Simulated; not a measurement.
# B4Eu2Rh6, PBE +U: a self-consistent calculation at fixed positions

Program: an electronic-structure code (development build), plane waves with its own PAW datasets. The cell matches entry 1510675 of the Crystallography Open Database, at 1.041 times its volume per atom.

## Input

Lengths are in Å, energies in eV and positions fractional. Keys for the starting density, mixing and convergence are left out.

```yaml
crystal:
  lattice:
    - [5.67629109, 0.0, 2.94506372]
    - [-2.83814554, 4.91581402, 0.0]
    - [5.67629109, 0.0, -2.94506372]
  atoms:
    - { symbol: B, position: [0.16665, 0.6667, 0.16665] }
    - { symbol: B, position: [0.66665, 0.6667, 0.66665] }
    - { symbol: B, position: [0.3333, 0.3333, 0.3333] }
    - { symbol: B, position: [0.8333, 0.3333, 0.8333] }
    - { symbol: Eu, position: [0.0, 0.0, 0.0] }
    - { symbol: Eu, position: [0.5, 0.0, 0.5] }
    - { symbol: Rh, position: [0.0, 0.0, 0.5] }
    - { symbol: Rh, position: [0.5, 0.0, 0.0] }
    - { symbol: Rh, position: [0.0, 0.5, 0.5] }
    - { symbol: Rh, position: [0.5, 0.5, 0.0] }
    - { symbol: Rh, position: [0.25, 0.5, 0.75] }
    - { symbol: Rh, position: [0.75, 0.5, 0.25] }
kpoints:
  mp_grid: { grid: [4, 4, 4], shift: [0.0, 0.0, 0.0] }
magnetization:
  spin_polarized: true
scf:
  occupations: { method: fermi_dirac }
hamiltonian:
  pseudopotentials: { kind: paw }
  xc: pbe
  hubbard:
    projectors: atomic
    sites:
      - { species: Eu, l: f, u_eff: 3.91 }
      - { species: Rh, l: d, u_eff: 2.03 }
basis:
  ecutwfc: 420
```

## Result

- Free energy: -56575.2038 eV per cell, -4714.6003 eV per atom (its zero depends on the PAW datasets)
- Energy extrapolated to zero smearing: -56575.1590 eV per cell
- Valence electrons: 148
- k-points at the start of the run: 24
- Spin: collinear
- Total spin moment of the cell: about 14.0 μB

Electrons near each atom are the smooth valence density's integral over a sphere (radii in Å: B 1.15, Eu 1.40, Rh 1.40). The spheres may overlap, only waves up to 11 Å⁻¹ are summed, and the values aren't ionic charges. The spin moments are the program's own, from other spheres that don't overlap.

| Atom | Electrons | Spin moment, μB |
|---|---|---|
| B 1 | 2.96 | -0.01 |
| B 2 | 2.96 | -0.01 |
| B 3 | 2.96 | -0.01 |
| B 4 | 2.96 | -0.01 |
| Eu 5 | 14.97 | 6.84 |
| Eu 6 | 14.97 | 6.84 |
| Rh 7 | 16.58 | -0.02 |
| Rh 8 | 16.58 | -0.02 |
| Rh 9 | 16.58 | -0.02 |
| Rh 10 | 16.58 | -0.02 |
| Rh 11 | 16.58 | -0.02 |
| Rh 12 | 16.58 | -0.02 |

Long-wave Fourier components of the smooth valence density, as its integral over the cell times exp(-iG·r), in electrons:

| h k l | d, Å | Re | Im |
|---|---|---|---|
| 0 1 0 | 4.916 | -6.04 | 0.00 |
| 1 0 1 | 4.916 | -6.04 | 0.00 |
| 1 -1 1 | 4.916 | -6.04 | 0.00 |
| 1 0 -1 | 2.945 | -38.9 | 0.00 |
| 1 1 1 | 2.838 | 2.59 | 0.00 |
| 1 -2 1 | 2.838 | 2.58 | 0.00 |
| 2 -1 2 | 2.838 | 2.59 | 0.00 |
| 1 1 -1 | 2.526 | 32.8 | 0.00 |
| 1 -1 -1 | 2.526 | 32.8 | 0.00 |
| 0 0 2 | 2.526 | 32.8 | 0.00 |
| 2 0 0 | 2.526 | 32.8 | 0.00 |
| 0 1 -2 | 2.526 | 32.8 | 0.00 |
| 2 -1 0 | 2.526 | 32.8 | 0.00 |
| 0 2 0 | 2.458 | 66.8 | 0.00 |

This state isn't known to be the ground state.
